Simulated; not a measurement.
# FNa, PBE: a self-consistent calculation at fixed positions

Program: an electronic-structure code (development build), plane waves with its own PAW datasets. The cell matches entry 1562978 of the Crystallography Open Database, at 1.031 times its volume per atom.

## Input

Lengths are in Å, energies in eV and positions fractional. Keys for the starting density, mixing and convergence are left out.

```yaml
crystal:
  lattice:
    - [0.0, 2.34317736, 2.34317736]
    - [2.34317736, 0.0, 2.34317736]
    - [2.34317736, 2.34317736, 0.0]
  atoms:
    - { symbol: F, position: [0.5, 0.5, 0.5] }
    - { symbol: Na, position: [0.0, 0.0, 0.0] }
kpoints:
  mp_grid: { grid: [7, 7, 7], shift: [0.0, 0.0, 0.0] }
magnetization:
  spin_polarized: false
scf:
  occupations: { method: fermi_dirac, width: 0.0386 }
  lower_state_search: "off"
hamiltonian:
  pseudopotentials: { kind: paw }
  xc: pbe
basis:
  ecutwfc: 420
```

## Result

- Free energy: -2297.4310 eV per cell, -1148.7155 eV per atom (its zero depends on the PAW datasets)
- Energy extrapolated to zero smearing: -2297.4310 eV per cell
- Valence electrons: 16
- k-points at the start of the run: 20
- Spin: not polarised

Electrons near each atom are the smooth valence density's integral over a sphere (radii in Å: F 0.96, Na 1.40). The spheres may overlap, only waves up to 11 Å⁻¹ are summed, and the values aren't ionic charges.

| Atom | Electrons |
|---|---|
| F 1 | 6.72 |
| Na 2 | 8.40 |

Long-wave Fourier components of the smooth valence density, as its integral over the cell times exp(-iG·r), in electrons:

| h k l | d, Å | Re | Im |
|---|---|---|---|
| 0 0 1 | 2.706 | 1.15 | 0.00 |
| 0 1 0 | 2.706 | 1.15 | 0.00 |
| 1 0 0 | 2.706 | 1.15 | 0.00 |
| 1 1 1 | 2.706 | 1.15 | 0.00 |
| 0 1 1 | 2.343 | 10.6 | 0.00 |
| 1 0 1 | 2.343 | 10.6 | 0.00 |
| 1 1 0 | 2.343 | 10.6 | 0.00 |
| 0 1 -1 | 1.657 | 7.59 | 0.00 |
| 1 0 -1 | 1.657 | 7.59 | 0.00 |
| 1 1 2 | 1.657 | 7.59 | 0.00 |
| 1 2 1 | 1.657 | 7.59 | 0.00 |
| 1 -1 0 | 1.657 | 7.59 | 0.00 |
| 2 1 1 | 1.657 | 7.59 | 0.00 |
| 0 1 2 | 1.413 | 1.33 | 0.00 |

This state isn't known to be the ground state.
